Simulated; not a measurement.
# Ba2Ru2S4, a composed functional +U: a self-consistent calculation at fixed positions

Program: an electronic-structure code (development build), plane waves with its own PAW datasets. The cell is a known structure type with other elements put in, then strained and with its atoms displaced. It was generated, and needn't be a real material.

## Input

Lengths are in Å, energies in eV and positions fractional. Keys for the starting density, mixing and convergence are left out.

```yaml
crystal:
  lattice:
    - [4.911183, -0.047551, -0.059829]
    - [-0.092928, 8.966436, 0.099663]
    - [-0.096624, 0.051319, 4.691824]
  atoms:
    - { symbol: Ba, position: [0.750225, 0.194863, 0.756859] }
    - { symbol: Ba, position: [0.250604, 0.805432, 0.242163] }
    - { symbol: Ru, position: [0.752978, 0.596638, 0.74264] }
    - { symbol: Ru, position: [0.252352, 0.405153, 0.242673] }
    - { symbol: S, position: [0.755193, 0.851397, 0.740408] }
    - { symbol: S, position: [0.240967, 0.153016, 0.251507] }
    - { symbol: S, position: [0.750593, 0.498946, 0.252671] }
    - { symbol: S, position: [0.244335, 0.495842, 0.745596] }
kpoints:
  mp_grid: { grid: [4, 2, 4], shift: [0.0, 0.5, 0.0] }
magnetization:
  spin_polarized: false
scf:
  occupations: { method: fermi_dirac }
  lower_state_search: "off"
hamiltonian:
  pseudopotentials: { kind: paw }
  xc: { exchange: { pbe: 0.65, slater: 0.35 }, correlation: lyp }
  hubbard:
    projectors: all-electron-ortho-atomic
    sites: [{ species: Ru, l: d, u: 2.34, j: 0.55 }]
basis:
  ecutwfc: 420
```

## Result

- Free energy: -26906.6550 eV per cell, -3363.3319 eV per atom (its zero depends on the PAW datasets)
- Energy extrapolated to zero smearing: -26906.5372 eV per cell
- Valence electrons: 76
- k-points at the start of the run: 16
- Spin: not polarised

Electrons near each atom are the smooth valence density's integral over a sphere (radii in Å: Ba 1.40, Ru 1.40, S 1.32). The spheres may overlap, only waves up to 11 Å⁻¹ are summed, and the values aren't ionic charges.

| Atom | Electrons |
|---|---|
| Ba 1 | 7.31 |
| Ba 2 | 7.31 |
| Ru 3 | 15.08 |
| Ru 4 | 15.12 |
| S 5 | 5.36 |
| S 6 | 5.38 |
| S 7 | 5.31 |
| S 8 | 5.31 |

Eigenvalues of the Hubbard occupation matrices (for one spin):

- Ru 3 4d: 0.46 0.65 0.80 0.83 0.94
- Ru 4 4d: 0.45 0.63 0.81 0.85 0.95

Long-wave Fourier components of the smooth valence density, as its integral over the cell times exp(-iG·r), in electrons:

| h k l | d, Å | Re | Im |
|---|---|---|---|
| 0 1 0 | 8.964 | -23.4 | -0.14 |
| 1 0 0 | 4.908 | 0.63 | 0.03 |
| 0 0 1 | 4.689 | 0.05 | 0.01 |
| 0 2 0 | 4.482 | 5.74 | 0.26 |
| 1 -1 0 | 4.341 | 10.3 | 0.04 |
| 1 1 0 | 4.270 | -10.2 | 0.28 |
| 0 1 1 | 4.193 | -9.87 | -0.62 |
| 0 1 -1 | 4.119 | 10.2 | -0.92 |
| 1 0 -1 | 3.447 | 30.3 | -1.58 |
| 1 -2 0 | 3.342 | -19.0 | 0.36 |
| 1 0 1 | 3.337 | -29.3 | -0.73 |
| 1 2 0 | 3.278 | 18.8 | -0.46 |
| 0 2 1 | 3.276 | 18.2 | 0.70 |
| 1 -1 -1 | 3.250 | -5.69 | 0.95 |

This state isn't known to be the ground state.
